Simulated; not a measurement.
# Pd4Sn4Hf4, r2SCAN: a self-consistent calculation at fixed positions

Program: an electronic-structure code (development build), plane waves with its own PAW datasets. The cell is a known structure type with other elements put in, then strained and with its atoms displaced. It was generated, and needn't be a real material.

## Input

Lengths are in Å, energies in eV and positions fractional. Keys for the starting density, mixing and convergence are left out.

```yaml
crystal:
  lattice:
    - [6.884046, 0.019222, -0.059837]
    - [0.012408, 4.254802, 0.095435]
    - [-0.066411, 0.16409, 7.514977]
  atoms:
    - { symbol: Pd, position: [0.349245, 0.255604, 0.438533] }
    - { symbol: Pd, position: [0.223246, 0.756879, 0.953263] }
    - { symbol: Pd, position: [0.854514, 0.251118, 0.112377] }
    - { symbol: Pd, position: [0.700925, 0.753498, 0.599053] }
    - { symbol: Sn, position: [0.709961, 0.329329, 0.404664] }
    - { symbol: Sn, position: [0.775158, 0.740363, 0.934328] }
    - { symbol: Sn, position: [0.218103, 0.255457, 0.068578] }
    - { symbol: Sn, position: [0.309471, 0.738474, 0.577289] }
    - { symbol: Hf, position: [0.989695, 0.231813, 0.671232] }
    - { symbol: Hf, position: [0.541976, 0.773012, 0.183818] }
    - { symbol: Hf, position: [0.474351, 0.257424, 0.860984] }
    - { symbol: Hf, position: [0.024499, 0.739081, 0.326832] }
kpoints:
  mp_grid: { grid: [3, 4, 3], shift: [0.5, 0.0, 0.0] }
magnetization:
  spin_polarized: false
scf:
  occupations: { method: fermi_dirac }
  lower_state_search: "off"
hamiltonian:
  pseudopotentials: { kind: paw }
  xc: r2scan
basis:
  ecutwfc: 500
```

## Result

- Free energy: -115029.9070 eV per cell, -9585.8256 eV per atom (its zero depends on the PAW datasets)
- Energy extrapolated to zero smearing: -115029.7800 eV per cell
- Valence electrons: 232
- k-points at the start of the run: 19
- Spin: not polarised

Electrons near each atom are the smooth valence density's integral over a sphere (radii in Å: Pd 1.40, Sn 1.40, Hf 1.40). The spheres may overlap, only waves up to 11 Å⁻¹ are summed, and the values aren't ionic charges.

| Atom | Electrons |
|---|---|
| Pd 1 | 17.76 |
| Pd 2 | 17.90 |
| Pd 3 | 17.77 |
| Pd 4 | 17.65 |
| Sn 5 | 12.92 |
| Sn 6 | 12.76 |
| Sn 7 | 13.16 |
| Sn 8 | 12.78 |
| Hf 9 | 23.79 |
| Hf 10 | 24.12 |
| Hf 11 | 24.12 |
| Hf 12 | 23.92 |

Long-wave Fourier components of the smooth valence density, as the integral over the cell of the density times exp(-iG·r), in electrons:

| h k l | d, Å | Re | Im |
|---|---|---|---|
| 0 0 1 | 7.508 | 3.68 | -7.74 |
| 1 0 0 | 6.883 | -4.26 | -0.02 |
| 1 0 -1 | 5.119 | -17.0 | -1.81 |
| 1 0 1 | 5.030 | -7.34 | -6.57 |
| 0 1 0 | 4.252 | -3.45 | 1.18 |
| 0 1 1 | 3.772 | 29.1 | 0.81 |
| 0 0 2 | 3.754 | 10.8 | -3.92 |
| 0 1 -1 | 3.631 | -20.0 | -4.44 |
| 1 1 0 | 3.627 | -5.06 | -6.21 |
| 1 -1 0 | 3.607 | 6.07 | 0.66 |
| 2 0 0 | 3.442 | 8.93 | 7.30 |
| 1 0 -2 | 3.321 | -26.6 | -2.52 |
| 1 -1 -1 | 3.313 | -1.28 | -7.43 |
| 1 1 1 | 3.303 | 2.26 | -0.34 |

This state isn't known to be the ground state.
